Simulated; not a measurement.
# V2Mg2O6, PBE +U: a self-consistent calculation at fixed positions

Program: an electronic-structure code (development build), plane waves with its own PAW datasets. The cell is strained, with displaced atoms. It was generated, and needn't be a real material.

## Input

Lengths are in Å, energies in eV and positions fractional. Keys for the starting density, mixing and convergence are left out.

```yaml
crystal:
  lattice:
    - [5.449691, -0.041603, -0.215414]
    - [2.764231, -5.079709, -0.100489]
    - [0.213297, 0.00755, -5.205419]
  atoms:
    - { symbol: V, position: [0.311489, 0.352798, 0.019443], spin: 2.0 }
    - { symbol: V, position: [0.672227, 0.625824, 0.016735], spin: 2.0 }
    - { symbol: Mg, position: [0.201905, 0.612315, 0.460169] }
    - { symbol: Mg, position: [0.807156, 0.347433, 0.52025] }
    - { symbol: O, position: [0.51246, 0.501898, 0.769949] }
    - { symbol: O, position: [0.023619, 0.469015, 0.303458] }
    - { symbol: O, position: [0.50097, 0.481256, 0.259043] }
    - { symbol: O, position: [0.980668, 0.481036, 0.767384] }
    - { symbol: O, position: [0.996398, 0.021505, 0.467935] }
    - { symbol: O, position: [0.524177, 0.972905, 0.02587] }
kpoints:
  mp_grid: { grid: [4, 4, 4], shift: [0.5, 0.5, 0.0] }
magnetization:
  spin_polarized: true
scf:
  occupations: { method: fermi_dirac }
  lower_state_search: "off"
hamiltonian:
  pseudopotentials: { kind: paw }
  xc: pbe
  hubbard:
    projectors: all-electron-ortho-atomic
    sites:
      - { l: d, u_eff: 6.84, site: 0 }
      - { l: d, u_eff: 6.84, site: 1 }
      - { l: p, u_eff: 0.0, site: 4 }
      - { l: p, u_eff: 0.0, site: 5 }
      - { l: p, u_eff: 0.0, site: 6 }
      - { l: p, u_eff: 0.0, site: 7 }
      - { l: p, u_eff: 0.0, site: 8 }
      - { l: p, u_eff: 0.0, site: 9 }
    v: [{ species: [V, O], l: [d, p], v: 1.29, r_cut: 2.117 }]
basis:
  ecutwfc: 420
```

## Result

- Free energy: -13074.1074 eV per cell, -1307.4107 eV per atom (its zero depends on the PAW datasets)
- Energy extrapolated to zero smearing: -13074.0624 eV per cell
- Valence electrons: 82
- k-points at the start of the run: 32
- Spin: collinear
- Total spin moment of the cell: about 2.0 μB

Electrons near each atom are the smooth valence density's integral over a sphere (radii in Å: V 1.40, Mg 1.40, O 0.95). The spheres may overlap, only waves up to 11 Å⁻¹ are summed, and the values aren't ionic charges. The spin moments are the program's own, from other spheres that don't overlap.

| Atom | Electrons | Spin moment, μB |
|---|---|---|
| V 1 | 12.49 | 1.49 |
| V 2 | 13.11 | 0.86 |
| Mg 3 | 10.54 | 0.00 |
| Mg 4 | 11.02 | 0.00 |
| O 5 | 5.77 | -0.06 |
| O 6 | 5.80 | -0.07 |
| O 7 | 5.87 | -0.03 |
| O 8 | 5.73 | -0.07 |
| O 9 | 5.56 | -0.56 |
| O 10 | 5.71 | -0.14 |

Long-wave Fourier components of the smooth valence density, as its integral over the cell times exp(-iG·r), in electrons:

| h k l | d, Å | Re | Im |
|---|---|---|---|
| 0 0 1 | 5.193 | 3.62 | -5.26 |
| 0 1 0 | 5.058 | -36.2 | -4.54 |
| 1 1 0 | 4.820 | -0.28 | -2.39 |
| 1 0 0 | 4.758 | -3.26 | 0.65 |
| 1 1 1 | 3.662 | -18.4 | -0.71 |
| 1 0 1 | 3.641 | -28.3 | 1.34 |
| 0 1 -1 | 3.630 | -1.89 | 2.20 |
| 0 1 1 | 3.617 | -0.30 | 2.57 |
| 1 1 -1 | 3.416 | -26.8 | -1.31 |
| 1 0 -1 | 3.388 | -18.7 | -0.24 |
| 1 2 0 | 2.886 | 1.41 | -0.14 |
| 1 -1 0 | 2.846 | 3.01 | 4.52 |
| 2 1 0 | 2.718 | 20.0 | 1.76 |
| 0 0 2 | 2.596 | 18.6 | 3.50 |

This state isn't known to be the ground state.
